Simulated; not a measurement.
# H2Cr2Sr, PBEsol with spin-orbit coupling: a self-consistent calculation at fixed positions

Program: an electronic-structure code (development build), plane waves with its own PAW datasets. The cell is a known structure type with other elements put in, at an estimated volume. It was generated, and needn't be a real material.

## Input

Lengths are in Å, energies in eV and positions fractional. Keys for the starting density, mixing and convergence are left out.

```yaml
crystal:
  lattice:
    - [2.206746, 3.822191, 0.0]
    - [-2.206746, 3.822191, 0.0]
    - [0.0, 0.0, 4.604747]
  atoms:
    - { symbol: H, position: [0.3333, 0.3334, 0.0976] }
    - { symbol: H, position: [0.6667, 0.6666, 0.9024] }
    - { symbol: Cr, position: [0.3333, 0.3334, 0.4589], spin: 3, spin_axis: [0.0, 0.0, 1.0] }
    - { symbol: Cr, position: [0.6667, 0.6666, 0.5411], spin: -3, spin_axis: [0.0, 0.0, 1.0] }
    - { symbol: Sr, position: [0.0, 0.0, 0.0] }
kpoints:
  mp_grid: { grid: [5, 5, 4], shift: [0.0, 0.0, 0.0] }
magnetization:
  noncollinear: true
  spin_orbit: true
scf:
  occupations: { method: gaussian, width: 0.0549 }
hamiltonian:
  pseudopotentials: { kind: paw_fr }
  xc: pbesol
basis:
  ecutwfc: 420
```

## Result

- Free energy: -10220.6077 eV per cell, -2044.1215 eV per atom (its zero depends on the PAW datasets)
- Energy extrapolated to zero smearing: -10220.6022 eV per cell
- Valence electrons: 40
- k-points at the start of the run: 55
- Spin: spinor wavefunctions
- Total spin moment of the cell: about (0.0, 0.0, 0.0) μB

Electrons near each atom are the smooth valence density's integral over a sphere (radii in Å: H 0.66, Cr 1.40, Sr 1.40). The spheres may overlap, only waves up to 11 Å⁻¹ are summed, and the values aren't ionic charges. The spin moments are the program's own, under a smooth weight round each atom that overlaps its neighbours', so an atom can show some of a neighbour's spin and they needn't add up to the total.

| Atom | Electrons | Spin moment (x, y, z), μB |
|---|---|---|
| H 1 | 0.67 | 0.00, 0.00, 0.39 |
| H 2 | 0.67 | 0.00, 0.00, -0.39 |
| Cr 3 | 13.29 | 0.00, 0.00, 2.78 |
| Cr 4 | 13.29 | 0.00, 0.00, -2.78 |
| Sr 5 | 8.07 | 0.00, 0.00, 0.00 |

Long-wave Fourier components of the smooth valence density, as its integral over the cell times exp(-iG·r), in electrons:

| h k l | d, Å | Re | Im |
|---|---|---|---|
| 0 0 1 | 4.605 | -14.2 | 0.00 |
| 0 1 0 | 3.822 | -5.62 | 0.00 |
| 1 1 0 | 3.822 | -5.61 | 0.00 |
| 1 0 0 | 3.822 | -5.61 | 0.00 |
| 0 1 1 | 2.941 | 7.99 | 0.00 |
| 0 1 -1 | 2.941 | 17.7 | 0.00 |
| 1 0 1 | 2.941 | 7.98 | 0.00 |
| 1 0 -1 | 2.941 | 17.7 | 0.00 |
| 1 1 1 | 2.941 | 17.7 | 0.00 |
| 1 1 -1 | 2.941 | 7.98 | 0.00 |
| 0 0 2 | 2.302 | 16.9 | 0.00 |
| 1 2 0 | 2.207 | 18.6 | 0.00 |
| 1 -1 0 | 2.207 | 18.6 | 0.00 |
| 2 1 0 | 2.207 | 18.6 | 0.00 |

This state isn't known to be the ground state.
